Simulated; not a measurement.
# Rh4Ge12, PBE: a self-consistent calculation at fixed positions

Program: an electronic-structure code (development build), plane waves with its own PAW datasets. The cell is a known structure type with other elements put in, then strained and with its atoms displaced. It was generated, and needn't be a real material.

## Input

Lengths are in Å, energies in eV and positions fractional. Keys for the starting density, mixing and convergence are left out.

```yaml
crystal:
  lattice:
    - [-4.049845, 3.95795, 4.005227]
    - [3.981136, -3.995623, 3.974191]
    - [4.022145, 3.967924, -4.0429]
  atoms:
    - { symbol: Rh, position: [0.508295, 0.507021, 0.499681] }
    - { symbol: Rh, position: [0.994699, 0.992416, 0.482966] }
    - { symbol: Rh, position: [0.487997, 0.001498, 0.996662] }
    - { symbol: Rh, position: [0.999607, 0.498052, 0.002655] }
    - { symbol: Ge, position: [0.487225, 0.150704, 0.33728] }
    - { symbol: Ge, position: [0.811687, 0.160539, 0.664284] }
    - { symbol: Ge, position: [0.501101, 0.840019, 0.645041] }
    - { symbol: Ge, position: [0.200271, 0.857298, 0.354579] }
    - { symbol: Ge, position: [0.33811, 0.501764, 0.161059] }
    - { symbol: Ge, position: [0.671819, 0.812712, 0.164889] }
    - { symbol: Ge, position: [0.658045, 0.508523, 0.852137] }
    - { symbol: Ge, position: [0.362501, 0.208418, 0.864373] }
    - { symbol: Ge, position: [0.146588, 0.343462, 0.496309] }
    - { symbol: Ge, position: [0.162521, 0.663326, 0.807124] }
    - { symbol: Ge, position: [0.845785, 0.66095, 0.49949] }
    - { symbol: Ge, position: [0.854299, 0.346221, 0.190473] }
kpoints:
  mp_grid: { grid: [3, 3, 3], shift: [0.5, 0.5, 0.5] }
magnetization:
  spin_polarized: false
scf:
  occupations: { method: fermi_dirac }
  lower_state_search: "off"
hamiltonian:
  pseudopotentials: { kind: paw }
  xc: pbe
basis:
  ecutwfc: 420
```

## Result

- Free energy: -77142.8447 eV per cell, -4821.4278 eV per atom (its zero depends on the PAW datasets)
- Energy extrapolated to zero smearing: -77142.6785 eV per cell
- Valence electrons: 236
- k-points at the start of the run: 14
- Spin: not polarised

Electrons near each atom are the smooth valence density's integral over a sphere (radii in Å: Rh 1.40, Ge 1.40). The spheres may overlap, only waves up to 11 Å⁻¹ are summed, and the values aren't ionic charges.

| Atom | Electrons |
|---|---|
| Rh 1 | 17.29 |
| Rh 2 | 17.40 |
| Rh 3 | 17.28 |
| Rh 4 | 17.32 |
| Ge 5 | 13.49 |
| Ge 6 | 13.41 |
| Ge 7 | 13.48 |
| Ge 8 | 13.55 |
| Ge 9 | 13.59 |
| Ge 10 | 13.66 |
| Ge 11 | 13.48 |
| Ge 12 | 13.43 |
| Ge 13 | 13.43 |
| Ge 14 | 13.52 |
| Ge 15 | 13.53 |
| Ge 16 | 13.48 |

Long-wave Fourier components of the smooth valence density, as its integral over the cell times exp(-iG·r), in electrons:

| h k l | d, Å | Re | Im |
|---|---|---|---|
| 1 0 -1 | 5.699 | -13.9 | 1.43 |
| 1 -1 0 | 5.651 | -14.1 | -0.91 |
| 0 1 -1 | 5.650 | -15.3 | -2.39 |
| 0 0 1 | 5.611 | -15.3 | -3.66 |
| 0 1 0 | 5.602 | -15.4 | 1.50 |
| 1 0 0 | 5.596 | -14.7 | -0.11 |
| 1 -1 -1 | 4.001 | -39.3 | 0.45 |
| 1 1 -1 | 3.989 | -38.8 | -0.83 |
| 1 -1 1 | 3.963 | -39.7 | -5.57 |
| 2 -1 -1 | 3.281 | -14.9 | 3.10 |
| 1 1 -2 | 3.281 | -15.1 | -6.25 |
| 1 0 -2 | 3.276 | -14.7 | -1.26 |
| 2 0 -1 | 3.267 | -16.1 | 2.76 |
| 0 1 -2 | 3.256 | -12.9 | -2.58 |

This state isn't known to be the ground state.
